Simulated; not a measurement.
# Al2HgSe4, r2SCAN: a self-consistent calculation at fixed positions

Program: an electronic-structure code (development build), plane waves with its own PAW datasets. The cell matches entry 1537368 of the Crystallography Open Database, at 0.993 times its volume per atom.

## Input

Lengths are in Å, energies in eV and positions fractional. Keys for the starting density, mixing and convergence are left out.

```yaml
crystal:
  lattice:
    - [-2.84760094, 2.84760094, 5.35795972]
    - [2.84760094, -2.84760094, 5.35795972]
    - [2.84760094, 2.84760094, -5.35795972]
  atoms:
    - { symbol: Al, position: [0.75, 0.25, 0.5] }
    - { symbol: Hg, position: [0.0, 0.0, 0.0] }
    - { symbol: Se, position: [0.403, 0.413, 0.54] }
    - { symbol: Se, position: [0.587, 0.127, 0.99] }
    - { symbol: Se, position: [0.873, 0.863, 0.46] }
    - { symbol: Se, position: [0.137, 0.597, 0.01] }
    - { symbol: Al, position: [0.5, 0.5, 0.0] }
kpoints:
  mp_grid: { grid: [4, 4, 5], shift: [0.0, 0.0, 0.5] }
magnetization:
  spin_polarized: false
scf:
  occupations: { method: fermi_dirac }
  lower_state_search: "off"
hamiltonian:
  pseudopotentials: { kind: paw }
  xc: r2scan
basis:
  ecutwfc: 500
```

## Result

- Free energy: -36826.8838 eV per cell, -5260.9834 eV per atom (its zero depends on the PAW datasets)
- Energy extrapolated to zero smearing: -36826.8838 eV per cell
- Valence electrons: 90
- k-points at the start of the run: 42
- Spin: not polarised

Electrons near each atom are the smooth valence density's integral over a sphere (radii in Å: Al 1.40, Hg 1.40, Se 1.40). The spheres may overlap, only waves up to 11 Å⁻¹ are summed, and the values aren't ionic charges.

| Atom | Electrons |
|---|---|
| Al 1 | 2.26 |
| Hg 2 | 18.64 |
| Se 3 | 15.21 |
| Se 4 | 15.21 |
| Se 5 | 15.21 |
| Se 6 | 15.21 |
| Al 7 | 2.34 |

Long-wave Fourier components of the smooth valence density, as its integral over the cell times exp(-iG·r), in electrons:

| h k l | d, Å | Re | Im |
|---|---|---|---|
| 1 1 -1 | 5.358 | 7.82 | 0.00 |
| 0 1 0 | 5.029 | 10.6 | -0.20 |
| 0 1 -1 | 5.029 | 10.6 | 0.20 |
| 1 0 0 | 5.029 | 10.6 | 0.20 |
| 1 0 -1 | 5.029 | 10.6 | -0.20 |
| 0 0 1 | 4.027 | 15.8 | 0.00 |
| 1 -1 0 | 4.027 | 15.8 | 0.00 |
| 0 2 -1 | 3.219 | 14.3 | -44.3 |
| 1 1 0 | 3.219 | 14.3 | 44.3 |
| 1 1 -2 | 3.219 | 14.3 | 44.3 |
| 2 0 -1 | 3.219 | 14.3 | -44.3 |
| 1 2 -2 | 3.026 | 16.9 | -1.03 |
| 1 2 -1 | 3.026 | 16.9 | 1.03 |
| 2 1 -2 | 3.026 | 16.9 | 1.03 |

This state isn't known to be the ground state.
